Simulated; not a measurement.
# FeLaO2, PBE: a self-consistent calculation at fixed positions

Program: an electronic-structure code (development build), plane waves with its own PAW datasets. The cell is a known structure type with other elements put in, at an estimated volume. It was generated, and needn't be a real material.

## Input

Lengths are in Å, energies in eV and positions fractional. Keys for the starting density, mixing and convergence are left out.

```yaml
crystal:
  lattice:
    - [3.80542281, 0.0, 0.0]
    - [-1.9027109, 3.29559541, 0.0]
    - [0.0, -2.19705993, 5.66342324]
  atoms:
    - { symbol: Fe, position: [0.0, 0.0, 0.0], spin: 4, spin_axis: [1.0, 0.0, 0.0] }
    - { symbol: La, position: [0.5, 0.0, 0.5] }
    - { symbol: O, position: [0.108, 0.216, 0.324] }
    - { symbol: O, position: [0.892, 0.784, 0.676] }
kpoints:
  mp_grid: { grid: [6, 6, 3], shift: [0.0, 0.5, 0.0] }
magnetization:
  noncollinear: true
  spin_orbit: false
  spin_spiral: { q: [0.0, 0.0, 0.5] }
scf:
  occupations: { method: fermi_dirac }
hamiltonian:
  pseudopotentials: { kind: paw }
  xc: pbe
basis:
  ecutwfc: 420
```

## Result

- Free energy: -11869.2952 eV per cell, -2967.3238 eV per atom (its zero depends on the PAW datasets)
- Energy extrapolated to zero smearing: -11869.2639 eV per cell
- Valence electrons: 39
- k-points at the start of the run: 33
- Spin: spinor wavefunctions

Electrons near each atom are the smooth valence density's integral over a sphere (radii in Å: Fe 1.40, La 1.40, O 0.95). The spheres may overlap, only waves up to 11 Å⁻¹ are summed, and the values aren't ionic charges. The spin moments are the program's own, under a smooth weight round each atom that overlaps its neighbours', so an atom can show some of a neighbour's spin and they needn't add up to the total. Each is in the spiral's frame at its atom.

| Atom | Electrons | Spin moment (x, y, z), μB |
|---|---|---|
| Fe 1 | 15.83 | 2.79, 0.00, 0.00 |
| La 2 | 8.31 | 0.00, 0.00, 0.00 |
| O 3 | 5.74 | 0.14, -0.23, 0.00 |
| O 4 | 5.74 | 0.14, 0.23, 0.00 |

Long-wave Fourier components of the smooth valence density, as its integral over the cell times exp(-iG·r), in electrons:

| h k l | d, Å | Re | Im |
|---|---|---|---|
| 0 0 1 | 5.663 | 1.37 | 0.00 |
| 0 1 -1 | 3.235 | 14.5 | 0.00 |
| 1 0 0 | 3.235 | 14.5 | 0.00 |
| 1 -1 0 | 3.235 | 14.5 | 0.00 |
| 0 1 0 | 3.072 | 17.6 | 0.00 |
| 1 0 -1 | 3.072 | 17.6 | 0.00 |
| 1 -1 1 | 3.072 | 17.6 | 0.00 |
| 0 0 2 | 2.832 | 9.66 | 0.00 |
| 0 1 -2 | 2.604 | 6.06 | 0.00 |
| 1 -1 -1 | 2.604 | 6.06 | 0.00 |
| 1 0 1 | 2.604 | 6.06 | 0.00 |
| 1 0 -2 | 2.366 | -0.03 | 0.00 |
| 1 -1 2 | 2.366 | -0.03 | 0.00 |
| 0 1 -3 | 1.954 | 7.25 | 0.00 |

A later search on this cell and these settings reached a state 1.3 meV per atom lower, so the state above isn't the ground state.
